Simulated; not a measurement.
# ReInBa2O6, PBE: a self-consistent calculation at fixed positions

Program: an electronic-structure code (development build), plane waves with its own PAW datasets. The cell is a known structure type with other elements put in, at an estimated volume. It was generated, and needn't be a real material.

## Input

Lengths are in Å, energies in eV and positions fractional. Keys for the starting density, mixing and convergence are left out.

```yaml
crystal:
  lattice:
    - [0.0, 4.08752644, 4.08752644]
    - [4.08752644, 0.0, 4.08752644]
    - [4.08752644, 4.08752644, 0.0]
  atoms:
    - { symbol: Re, position: [0.0, 0.0, 0.0], spin: 2.0 }
    - { symbol: In, position: [0.5, 0.5, 0.5] }
    - { symbol: Ba, position: [0.25, 0.25, 0.25] }
    - { symbol: Ba, position: [0.75, 0.75, 0.75] }
    - { symbol: O, position: [0.764218474, 0.235781526, 0.235781526] }
    - { symbol: O, position: [0.235781526, 0.764218474, 0.764218474] }
    - { symbol: O, position: [0.235781526, 0.764218474, 0.235781526] }
    - { symbol: O, position: [0.764218474, 0.235781526, 0.764218474] }
    - { symbol: O, position: [0.235781526, 0.235781526, 0.764218474] }
    - { symbol: O, position: [0.764218474, 0.764218474, 0.235781526] }
kpoints:
  mp_grid: { grid: [4, 4, 4], shift: [0.0, 0.0, 0.0] }
magnetization:
  spin_polarized: true
scf:
  occupations: { method: fermi_dirac }
hamiltonian:
  pseudopotentials: { kind: paw }
  xc: pbe
basis:
  ecutwfc: 420
```

## Result

- Free energy: -31775.5350 eV per cell, -3177.5535 eV per atom (its zero depends on the PAW datasets)
- Energy extrapolated to zero smearing: -31775.4748 eV per cell
- Valence electrons: 84
- k-points at the start of the run: 8
- Spin: collinear
- Total spin moment of the cell: about 2.0 μB

Electrons near each atom are the smooth valence density's integral over a sphere (radii in Å: Re 1.40, In 1.40, Ba 1.40, O 0.95). The spheres may overlap, only waves up to 11 Å⁻¹ are summed, and the values aren't ionic charges. The spin moments are the program's own, from other spheres that don't overlap.

| Atom | Electrons | Spin moment, μB |
|---|---|---|
| Re 1 | 14.70 | 0.82 |
| In 2 | 11.68 | 0.00 |
| Ba 3 | 7.41 | 0.02 |
| Ba 4 | 7.41 | 0.02 |
| O 5 | 5.75 | 0.05 |
| O 6 | 5.75 | 0.05 |
| O 7 | 5.75 | 0.05 |
| O 8 | 5.75 | 0.05 |
| O 9 | 5.75 | 0.05 |
| O 10 | 5.75 | 0.05 |

Long-wave Fourier components of the smooth valence density, as its integral over the cell times exp(-iG·r), in electrons:

| h k l | d, Å | Re | Im |
|---|---|---|---|
| 0 0 1 | 4.720 | 4.20 | 0.00 |
| 0 1 0 | 4.720 | 4.20 | 0.00 |
| 1 0 0 | 4.720 | 4.20 | 0.00 |
| 1 1 1 | 4.720 | 4.20 | 0.00 |
| 0 1 1 | 4.088 | 19.5 | 0.00 |
| 1 0 1 | 4.088 | 19.5 | 0.00 |
| 1 1 0 | 4.088 | 19.5 | 0.00 |
| 0 1 -1 | 2.890 | 12.8 | 0.00 |
| 1 0 -1 | 2.890 | 12.8 | 0.00 |
| 1 1 2 | 2.890 | 12.8 | 0.00 |
| 1 -1 0 | 2.890 | 12.8 | 0.00 |
| 1 2 1 | 2.890 | 12.8 | 0.00 |
| 2 1 1 | 2.890 | 12.8 | 0.00 |
| 1 1 -1 | 2.465 | -0.54 | 0.00 |

This state isn't known to be the ground state.
